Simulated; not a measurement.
# Sr2Sn6, a composed functional: a self-consistent calculation at fixed positions

Program: an electronic-structure code (development build), plane waves with its own PAW datasets. The cell is a known structure type with other elements put in, at an estimated volume. It was generated, and needn't be a real material.

## Input

Lengths are in Å, energies in eV and positions fractional. Keys for the starting density, mixing and convergence are left out.

```yaml
crystal:
  lattice:
    - [7.221956, 0.0, 0.0]
    - [-3.610978, 6.254402, 0.0]
    - [0.0, 0.0, 5.464502]
  atoms:
    - { symbol: Sr, position: [0.3333, 0.6667, 0.25] }
    - { symbol: Sr, position: [0.6666, 0.3333, 0.75] }
    - { symbol: Sn, position: [0.71861, 0.85931, 0.75] }
    - { symbol: Sn, position: [0.8593, 0.71861, 0.25] }
    - { symbol: Sn, position: [0.14069, 0.8593, 0.75] }
    - { symbol: Sn, position: [0.28139, 0.14069, 0.25] }
    - { symbol: Sn, position: [0.1407, 0.28139, 0.75] }
    - { symbol: Sn, position: [0.85931, 0.1407, 0.25] }
kpoints:
  mp_grid: { grid: [3, 3, 4], shift: [0.0, 0.0, 0.5] }
magnetization:
  spin_polarized: false
scf:
  occupations: { method: fermi_dirac }
  lower_state_search: "off"
hamiltonian:
  pseudopotentials: { kind: paw }
  xc: { exchange: r2scan, correlation: pbe }
basis:
  ecutwfc: 500
```

## Result

- Free energy: -43341.6602 eV per cell, -5417.7075 eV per atom (its zero depends on the PAW datasets)
- Energy extrapolated to zero smearing: -43341.6102 eV per cell
- Valence electrons: 104
- k-points at the start of the run: 8
- Spin: not polarised

Electrons near each atom are the smooth valence density's integral over a sphere (radii in Å: Sr 1.40, Sn 1.40). The spheres may overlap, only waves up to 11 Å⁻¹ are summed, and the values aren't ionic charges.

| Atom | Electrons |
|---|---|
| Sr 1 | 7.97 |
| Sr 2 | 7.97 |
| Sn 3 | 12.20 |
| Sn 4 | 12.20 |
| Sn 5 | 12.20 |
| Sn 6 | 12.20 |
| Sn 7 | 12.20 |
| Sn 8 | 12.20 |

Long-wave Fourier components of the smooth valence density, as the integral over the cell of the density times exp(-iG·r), in electrons:

| h k l | d, Å | Re | Im |
|---|---|---|---|
| 0 1 0 | 6.254 | 18.0 | 0.00 |
| 1 0 0 | 6.254 | 18.0 | 0.00 |
| 1 -1 0 | 6.254 | 18.0 | 0.00 |
| 0 1 1 | 4.115 | -0.92 | 0.00 |
| 0 1 -1 | 4.115 | 0.92 | 0.00 |
| 1 0 1 | 4.115 | 0.92 | 0.00 |
| 1 0 -1 | 4.115 | -0.92 | 0.00 |
| 1 -1 1 | 4.115 | -0.92 | 0.00 |
| 1 -1 -1 | 4.115 | 0.92 | 0.00 |
| 1 1 0 | 3.611 | -3.42 | 0.00 |
| 1 -2 0 | 3.611 | -3.42 | 0.00 |
| 2 -1 0 | 3.611 | -3.42 | 0.01 |
| 0 2 0 | 3.127 | -27.1 | 0.00 |
| 2 0 0 | 3.127 | -27.1 | 0.00 |

This state isn't known to be the ground state.
